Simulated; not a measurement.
# TeIBi, r2SCAN: a self-consistent calculation at fixed positions

Program: an electronic-structure code (development build), plane waves with its own PAW datasets. The cell matches entry 1523008 of the Crystallography Open Database, at 1.015 times its volume per atom.

## Input

Lengths are in Å, energies in eV and positions fractional. Keys for the starting density, mixing and convergence are left out.

```yaml
crystal:
  lattice:
    - [4.368039, 0.0, 0.0]
    - [-2.184019, 3.782836, 0.0]
    - [0.0, 0.0, 6.86966]
  atoms:
    - { symbol: Te, position: [0.6667, 0.3333, 0.4227] }
    - { symbol: I, position: [0.3333, 0.6667, 0.7214] }
    - { symbol: Bi, position: [0.0, 0.0, 0.0] }
kpoints:
  mp_grid: { grid: [5, 5, 3], shift: [0.0, 0.0, 0.0] }
magnetization:
  spin_polarized: false
scf:
  occupations: { method: fermi_dirac }
  lower_state_search: "off"
hamiltonian:
  pseudopotentials: { kind: paw }
  xc: r2scan
basis:
  ecutwfc: 500
```

## Result

- Free energy: -26932.5287 eV per cell, -8977.5096 eV per atom (its zero depends on the PAW datasets)
- Energy extrapolated to zero smearing: -26932.5044 eV per cell
- Valence electrons: 48
- k-points at the start of the run: 24
- Spin: not polarised

Electrons near each atom are the smooth valence density's integral over a sphere (radii in Å: Te 1.40, I 1.40, Bi 1.40). The spheres may overlap, only waves up to 11 Å⁻¹ are summed, and the values aren't ionic charges.

| Atom | Electrons |
|---|---|
| Te 1 | 13.95 |
| I 2 | 14.97 |
| Bi 3 | 12.61 |

Long-wave Fourier components of the smooth valence density, as its integral over the cell times exp(-iG·r), in electrons:

| h k l | d, Å | Re | Im |
|---|---|---|---|
| 0 0 1 | 6.870 | -2.42 | 8.11 |
| 1 0 0 | 3.783 | -1.87 | -0.67 |
| 0 1 0 | 3.783 | -1.87 | 0.67 |
| 1 -1 0 | 3.783 | -1.88 | 0.67 |
| 0 0 2 | 3.435 | 4.34 | 4.83 |
| 1 0 1 | 3.314 | 27.5 | -9.09 |
| 1 0 -1 | 3.314 | 0.69 | -3.13 |
| 0 1 1 | 3.314 | 0.69 | 3.13 |
| 0 1 -1 | 3.314 | 27.5 | 9.09 |
| 1 -1 1 | 3.314 | 0.70 | 3.13 |
| 1 -1 -1 | 3.314 | 27.5 | 9.09 |
| 1 0 2 | 2.543 | 0.00 | 9.14 |
| 1 0 -2 | 2.543 | 16.5 | 12.6 |
| 0 1 2 | 2.543 | 16.5 | -12.6 |

This state isn't known to be the ground state.
